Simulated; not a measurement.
# H2Se, PBE: a self-consistent calculation at fixed positions

Program: an electronic-structure code (development build), plane waves with its own PAW datasets. The cell is a crystal's, with a point defect. It was generated, and needn't be a real material.

## Input

Lengths are in Å, energies in eV and positions fractional. Keys for the starting density, mixing and convergence are left out.

```yaml
crystal:
  lattice:
    - [0.005728, 2.976765, 3.088671]
    - [2.937269, 0.013535, 3.080863]
    - [2.981951, 3.013639, -0.031146]
  atoms:
    - { symbol: H, position: [0.014152, 0.005117, 0.988561] }
    - { symbol: Se, position: [0.308501, 0.233678, 0.177019] }
    - { symbol: H, position: [0.738772, 0.79924, 0.701884] }
kpoints:
  mp_grid: { grid: [5, 5, 5], shift: [0.5, 0.5, 0.0] }
magnetization:
  spin_polarized: false
scf:
  occupations: { method: methfessel_paxton, width: 0.0524 }
  lower_state_search: "off"
hamiltonian:
  pseudopotentials: { kind: paw }
  xc: pbe
basis:
  ecutwfc: 420
```

## Result

- Free energy: -5496.0278 eV per cell, -1832.0093 eV per atom (its zero depends on the PAW datasets)
- Energy extrapolated to zero smearing: -5496.0278 eV per cell
- Valence electrons: 18
- k-points at the start of the run: 63
- Spin: not polarised

Electrons near each atom are the smooth valence density's integral over a sphere (radii in Å: H 0.66, Se 1.40). The spheres may overlap, only waves up to 11 Å⁻¹ are summed, and the values aren't ionic charges.

| Atom | Electrons |
|---|---|
| H 1 | 0.40 |
| Se 2 | 14.49 |
| H 3 | 0.38 |

Long-wave Fourier components of the smooth valence density, as the integral over the cell of the density times exp(-iG·r), in electrons:

| h k l | d, Å | Re | Im |
|---|---|---|---|
| 0 0 1 | 3.523 | 5.69 | -9.93 |
| 1 1 1 | 3.476 | -1.61 | 10.9 |
| 1 0 0 | 3.465 | -3.68 | -10.4 |
| 0 1 0 | 3.453 | 2.04 | -11.0 |
| 1 1 0 | 3.100 | -10.6 | 2.94 |
| 1 0 1 | 2.988 | -10.6 | -1.19 |
| 0 1 1 | 2.956 | -9.02 | -5.66 |
| 0 1 -1 | 2.159 | 8.36 | -3.11 |
| 1 0 -1 | 2.153 | 6.31 | -6.20 |
| 2 1 1 | 2.143 | 8.83 | -1.43 |
| 1 2 1 | 2.126 | 8.48 | 2.26 |
| 1 1 2 | 2.119 | 7.13 | 5.05 |
| 1 -1 0 | 2.084 | 7.79 | -3.52 |
| 1 1 -1 | 1.868 | -4.43 | -5.23 |

This state isn't known to be the ground state.
